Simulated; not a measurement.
# H8Sn2, a composed functional: a self-consistent calculation at fixed positions

Program: an electronic-structure code (development build), plane waves with its own PAW datasets. The cell is a crystal's, with a point defect. It was generated, and needn't be a real material.

## Input

Lengths are in Å, energies in eV and positions fractional. Keys for the starting density, mixing and convergence are left out.

```yaml
crystal:
  lattice:
    - [-0.072339, 4.644924, 0.030272]
    - [4.282032, -2.393047, 0.03891]
    - [-0.275784, 2.274055, -7.513308]
  atoms:
    - { symbol: H, position: [0.881993, 0.747944, 0.789566] }
    - { symbol: Sn, position: [0.052813, 0.230678, 0.273674] }
    - { symbol: H, position: [0.897012, 0.422331, 0.806749] }
    - { symbol: H, position: [0.360466, 0.098426, 0.664764] }
    - { symbol: H, position: [0.007519, 0.577169, 0.184166] }
    - { symbol: H, position: [0.666213, 0.930506, 0.32864] }
    - { symbol: H, position: [0.758589, 0.652354, 0.566181] }
    - { symbol: Sn, position: [0.697949, 0.863787, 0.922418] }
    - { symbol: H, position: [0.285704, 0.340509, 0.411394] }
    - { symbol: H, position: [0.319037, 0.148261, 0.069638] }
kpoints:
  mp_grid: { grid: [5, 4, 3], shift: [0.5, 0.0, 0.0] }
magnetization:
  spin_polarized: false
scf:
  occupations: { method: fermi_dirac, width: 0.0406 }
  lower_state_search: "off"
hamiltonian:
  pseudopotentials: { kind: paw }
  xc: { exchange: { slater: 0.58, b88: 0.42 }, correlation: lda }
basis:
  ecutwfc: 420
```

## Result

- Free energy: -12062.0760 eV per cell, -1206.2076 eV per atom (its zero depends on the PAW datasets)
- Energy extrapolated to zero smearing: -12062.0701 eV per cell
- Valence electrons: 36
- k-points at the start of the run: 31
- Spin: not polarised

Electrons near each atom are the smooth valence density's integral over a sphere (radii in Å: H 0.66, Sn 1.40). The spheres may overlap, only waves up to 11 Å⁻¹ are summed, and the values aren't ionic charges.

| Atom | Electrons |
|---|---|
| H 1 | 0.83 |
| Sn 2 | 12.54 |
| H 3 | 0.49 |
| H 4 | 0.45 |
| H 5 | 0.55 |
| H 6 | 0.67 |
| H 7 | 0.47 |
| Sn 8 | 12.33 |
| H 9 | 0.70 |
| H 10 | 0.61 |

Long-wave Fourier components of the smooth valence density, as its integral over the cell times exp(-iG·r), in electrons:

| h k l | d, Å | Re | Im |
|---|---|---|---|
| 0 0 1 | 7.524 | 8.33 | -6.07 |
| 0 1 0 | 4.240 | 7.44 | -2.55 |
| 1 -1 1 | 3.992 | 9.10 | 3.68 |
| 1 -1 0 | 3.973 | 9.87 | 15.5 |
| 1 0 0 | 3.914 | 6.76 | 6.41 |
| 1 0 1 | 3.850 | -11.5 | -1.83 |
| 0 1 -1 | 3.767 | 18.5 | 5.93 |
| 0 0 2 | 3.762 | -5.07 | 10.4 |
| 0 1 1 | 3.625 | -7.49 | 8.69 |
| 1 -1 2 | 3.203 | -10.1 | 1.74 |
| 1 0 -1 | 3.188 | 4.57 | 15.8 |
| 1 -1 -1 | 3.174 | -3.78 | 6.18 |
| 1 0 2 | 3.086 | -16.8 | 6.31 |
| 0 1 -2 | 2.879 | 4.68 | 5.79 |

This state isn't known to be the ground state.
